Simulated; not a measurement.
# Nb4Sc2, PBE: a self-consistent calculation at fixed positions

Program: an electronic-structure code (development build), plane waves with its own PAW datasets. The cell is a known structure type with other elements put in, at an estimated volume. It was generated, and needn't be a real material.

## Input

Lengths are in Å, energies in eV and positions fractional. Keys for the starting density, mixing and convergence are left out.

```yaml
crystal:
  lattice:
    - [0.0, 3.961141, 3.961141]
    - [3.961141, 0.0, 3.961141]
    - [3.961141, 3.961141, 0.0]
  atoms:
    - { symbol: Nb, position: [0.625, 0.625, 0.625] }
    - { symbol: Nb, position: [0.125, 0.625, 0.625] }
    - { symbol: Nb, position: [0.625, 0.625, 0.125] }
    - { symbol: Nb, position: [0.625, 0.125, 0.625] }
    - { symbol: Sc, position: [0.0, 0.0, 0.0] }
    - { symbol: Sc, position: [0.25, 0.25, 0.25] }
kpoints:
  mp_grid: { grid: [4, 4, 4], shift: [0.0, 0.0, 0.0] }
magnetization:
  spin_polarized: false
scf:
  occupations: { method: fermi_dirac, width: 0.0272 }
  lower_state_search: "off"
hamiltonian:
  pseudopotentials: { kind: paw }
  xc: pbe
basis:
  ecutwfc: 420
```

## Result

- Free energy: -22479.7637 eV per cell, -3746.6273 eV per atom (its zero depends on the PAW datasets)
- Energy extrapolated to zero smearing: -22479.7427 eV per cell
- Valence electrons: 74
- k-points at the start of the run: 8
- Spin: not polarised

Electrons near each atom are the smooth valence density's integral over a sphere (radii in Å: Nb 1.40, Sc 1.40). The spheres may overlap, only waves up to 11 Å⁻¹ are summed, and the values aren't ionic charges.

| Atom | Electrons |
|---|---|
| Nb 1 | 11.51 |
| Nb 2 | 11.51 |
| Nb 3 | 11.51 |
| Nb 4 | 11.51 |
| Sc 5 | 9.43 |
| Sc 6 | 9.43 |

Long-wave Fourier components of the smooth valence density, as its integral over the cell times exp(-iG·r), in electrons:

| h k l | d, Å | Re | Im |
|---|---|---|---|
| 0 0 1 | 4.574 | -5.27 | 5.27 |
| 0 1 0 | 4.574 | -5.27 | 5.27 |
| 1 0 0 | 4.574 | -5.27 | 5.27 |
| 1 1 1 | 4.574 | -5.27 | -5.27 |
| 0 1 -1 | 2.801 | 11.8 | 0.00 |
| 1 0 -1 | 2.801 | 11.8 | 0.00 |
| 1 1 2 | 2.801 | 11.8 | 0.00 |
| 1 -1 0 | 2.801 | 11.8 | 0.00 |
| 1 2 1 | 2.801 | 11.8 | 0.00 |
| 2 1 1 | 2.801 | 11.8 | 0.00 |
| 0 1 2 | 2.389 | 12.1 | 12.1 |
| 0 2 1 | 2.389 | 12.1 | 12.1 |
| 1 0 2 | 2.389 | 12.1 | 12.1 |
| 1 1 -1 | 2.389 | 12.1 | -12.1 |

This state isn't known to be the ground state.
